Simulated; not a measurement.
# FeSnAg2S4, PBE: a self-consistent calculation at fixed positions

Program: an electronic-structure code (development build), plane waves with its own PAW datasets. The cell matches entry 1008963 of the Crystallography Open Database, at 1.039 times its volume per atom.

## Input

Lengths are in Å, energies in eV and positions fractional. Keys for the starting density, mixing and convergence are left out.

```yaml
crystal:
  lattice:
    - [0.0, 5.813668, 0.0]
    - [5.813668, 0.0, 0.0]
    - [2.906834, 2.906834, -5.550331]
  atoms:
    - { symbol: Fe, position: [0.0, 0.0, 0.0] }
    - { symbol: Sn, position: [0.5, 0.5, 0.0] }
    - { symbol: Ag, position: [0.25, 0.75, 0.5] }
    - { symbol: Ag, position: [0.75, 0.25, 0.5] }
    - { symbol: S, position: [0.377, 0.377, 0.736] }
    - { symbol: S, position: [0.623, 0.113, 0.264] }
    - { symbol: S, position: [0.887, 0.887, 0.736] }
    - { symbol: S, position: [0.113, 0.623, 0.264] }
kpoints:
  mp_grid: { grid: [4, 4, 3], shift: [0.5, 0.5, 0.0] }
magnetization:
  spin_polarized: false
scf:
  occupations: { method: fermi_dirac }
  lower_state_search: "off"
hamiltonian:
  pseudopotentials: { kind: paw }
  xc: pbe
basis:
  ecutwfc: 420
```

## Result

- Free energy: -29293.7507 eV per cell, -3661.7188 eV per atom (its zero depends on the PAW datasets)
- Energy extrapolated to zero smearing: -29293.5778 eV per cell
- Valence electrons: 92
- k-points at the start of the run: 16
- Spin: not polarised

Electrons near each atom are the smooth valence density's integral over a sphere (radii in Å: Fe 1.40, Sn 1.40, Ag 1.40, S 1.32). The spheres may overlap, only waves up to 11 Å⁻¹ are summed, and the values aren't ionic charges.

| Atom | Electrons |
|---|---|
| Fe 1 | 15.18 |
| Sn 2 | 12.16 |
| Ag 3 | 18.21 |
| Ag 4 | 18.21 |
| S 5 | 5.34 |
| S 6 | 5.34 |
| S 7 | 5.34 |
| S 8 | 5.34 |

Long-wave Fourier components of the smooth valence density, as its integral over the cell times exp(-iG·r), in electrons:

| h k l | d, Å | Re | Im |
|---|---|---|---|
| 0 0 1 | 5.550 | -9.17 | 0.00 |
| 0 1 0 | 5.150 | 3.26 | 0.00 |
| 0 1 1 | 5.150 | 3.26 | 0.00 |
| 1 0 0 | 5.150 | 3.26 | 0.00 |
| 1 0 1 | 5.150 | 3.26 | 0.00 |
| 1 1 1 | 4.111 | -7.05 | 0.00 |
| 1 -1 0 | 4.111 | -7.05 | 0.00 |
| 1 1 0 | 3.304 | 47.6 | 12.1 |
| 1 1 2 | 3.304 | 47.6 | -12.1 |
| 1 -1 1 | 3.304 | 47.6 | 12.1 |
| 1 -1 -1 | 3.304 | 47.6 | -12.1 |
| 0 1 2 | 3.122 | 3.03 | 0.00 |
| 0 1 -1 | 3.122 | 3.03 | 0.00 |
| 1 0 2 | 3.122 | 3.03 | 0.00 |

This state isn't known to be the ground state.
